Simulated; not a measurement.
# B2H2, a composed functional: a self-consistent calculation at fixed positions

Program: an electronic-structure code (development build), plane waves with its own PAW datasets. The cell is a known structure type with other elements put in, at an estimated volume. It was generated, and needn't be a real material.

## Input

Lengths are in Å, energies in eV and positions fractional. Keys for the starting density, mixing and convergence are left out.

```yaml
crystal:
  lattice:
    - [3.175963, 0.0, 0.0]
    - [-1.587981, 2.750467, 0.0]
    - [0.0, 0.0, 4.477859]
  atoms:
    - { symbol: B, position: [0.3333, 0.6667, 0.075] }
    - { symbol: B, position: [0.6667, 0.3333, 0.925] }
    - { symbol: H, position: [0.3333, 0.6667, 0.337963] }
    - { symbol: H, position: [0.6667, 0.3333, 0.662037] }
kpoints:
  mp_grid: { grid: [4, 4, 3], shift: [0, 0, 0] }
magnetization:
  spin_polarized: false
scf:
  occupations: { method: fermi_dirac }
hamiltonian:
  pseudopotentials: { kind: paw }
  xc: { preset: r2scan0, exx: 0.157 }
basis:
  ecutwfc: 500
```

## Result

The hybrid ran on the mesh above. Its free energy and density were then corrected to a 6×6×4 mesh, by adding the change that an r2SCAN run showed between the two meshes.

- Free energy: -341.4307 eV per cell, -85.3577 eV per atom (its zero depends on the PAW datasets)
- Valence electrons: 8
- k-points at the start of the run: 17
- Spin: not polarised

Electrons near each atom are the smooth valence density's integral over a sphere (radii in Å: B 1.15, H 0.66). The spheres may overlap, only waves up to 11 Å⁻¹ are summed, and the values aren't ionic charges.

| Atom | Electrons |
|---|---|
| B 1 | 2.80 |
| B 2 | 2.80 |
| H 3 | 0.81 |
| H 4 | 0.81 |

Long-wave Fourier components of the smooth valence density, as its integral over the cell times exp(-iG·r), in electrons:

| h k l | d, Å | Re | Im |
|---|---|---|---|
| 0 0 1 | 4.478 | 2.64 | 0.00 |
| 0 1 0 | 2.751 | -1.78 | 0.00 |
| 1 0 0 | 2.751 | -1.78 | 0.00 |
| 1 -1 0 | 2.751 | -1.78 | 0.00 |
| 0 1 1 | 2.344 | 1.10 | 0.00 |
| 0 1 -1 | 2.344 | -1.88 | 0.00 |
| 1 0 1 | 2.344 | -1.88 | 0.00 |
| 1 0 -1 | 2.344 | 1.10 | 0.00 |
| 1 -1 1 | 2.344 | 1.10 | 0.00 |
| 1 -1 -1 | 2.344 | -1.89 | 0.00 |
| 0 1 2 | 1.736 | -0.12 | 0.00 |
| 0 1 -2 | 1.736 | 0.46 | 0.00 |
| 1 0 2 | 1.736 | 0.46 | 0.00 |
| 1 0 -2 | 1.736 | -0.12 | 0.00 |

This state isn't known to be the ground state.
